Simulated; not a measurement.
# Ba7N2, a composed functional: a self-consistent calculation at fixed positions

Program: an electronic-structure code (development build), plane waves with its own PAW datasets. The system is an isolated atom, molecule or cluster in a periodic box.

## Input

Lengths are in Å, energies in eV and positions fractional. Keys for the starting density, mixing and convergence are left out.

```yaml
crystal:
  lattice:
    - [12.5969, 0.0, 0.0]
    - [0.0, 12.518475, 0.0]
    - [0.0, 0.0, 16.64172]
  atoms:
    - { symbol: Ba, position: [0.397699503, 0.575060873, 0.45333769] }
    - { symbol: "N", position: [0.413263324, 0.513121003, 0.601601224] }
    - { symbol: Ba, position: [0.310091914, 0.687965459, 0.662651446] }
    - { symbol: Ba, position: [0.476754743, 0.452854559, 0.234723135] }
    - { symbol: Ba, position: [0.492776277, 0.312034541, 0.553065624] }
    - { symbol: Ba, position: [0.689908086, 0.464934219, 0.417799139] }
    - { symbol: "N", position: [0.490348009, 0.394726096, 0.398669858] }
    - { symbol: Ba, position: [0.420844522, 0.438048611, 0.765276865] }
    - { symbol: Ba, position: [0.606522353, 0.578339864, 0.632253255] }
kpoints:
  mp_grid: { grid: [1, 1, 1], shift: [0.0, 0.0, 0.0] }
magnetization:
  spin_polarized: false
scf:
  occupations: { method: fermi_dirac, width: 0.0899 }
  lower_state_search: "off"
hamiltonian:
  pseudopotentials: { kind: paw }
  xc: { exchange: pbe, correlation: none }
basis:
  ecutwfc: 420
```

## Result

- Free energy: -41821.1909 eV per cell, -4646.7990 eV per atom (its zero depends on the PAW datasets)
- Energy extrapolated to zero smearing: -41820.9671 eV per cell
- Valence electrons: 80
- k-points at the start of the run: 1
- Spin: not polarised

Electrons near each atom are the smooth valence density's integral over a sphere (radii in Å: Ba 1.40, N 1.02). The spheres may overlap, only waves up to 11 Å⁻¹ are summed, and the values aren't ionic charges.

| Atom | Electrons |
|---|---|
| Ba 1 | 7.37 |
| N 2 | 4.63 |
| Ba 3 | 7.30 |
| Ba 4 | 7.26 |
| Ba 5 | 7.33 |
| Ba 6 | 7.33 |
| N 7 | 4.53 |
| Ba 8 | 7.30 |
| Ba 9 | 7.36 |

Long-wave Fourier components of the smooth valence density, as its integral over the cell times exp(-iG·r), in electrons:

| h k l | d, Å | Re | Im |
|---|---|---|---|
| 0 0 1 | 16.642 | -44.0 | 10.8 |
| 1 0 0 | 12.597 | -57.1 | -8.77 |
| 0 1 0 | 12.518 | -58.5 | -2.30 |
| 1 0 1 | 10.044 | 40.0 | -5.03 |
| 1 0 -1 | 10.044 | 20.5 | 6.39 |
| 0 1 1 | 10.004 | 22.4 | -3.55 |
| 0 1 -1 | 10.004 | 39.1 | 3.74 |
| 1 1 0 | 8.880 | 49.3 | 10.3 |
| 1 -1 0 | 8.880 | 36.0 | -4.22 |
| 0 0 2 | 8.321 | -0.16 | -9.00 |
| 1 1 1 | 7.834 | -28.4 | 2.89 |
| 1 1 -1 | 7.834 | -24.2 | -5.31 |
| 1 -1 1 | 7.834 | -24.3 | 5.24 |
| 1 -1 -1 | 7.834 | -6.62 | 4.59 |

This state isn't known to be the ground state.
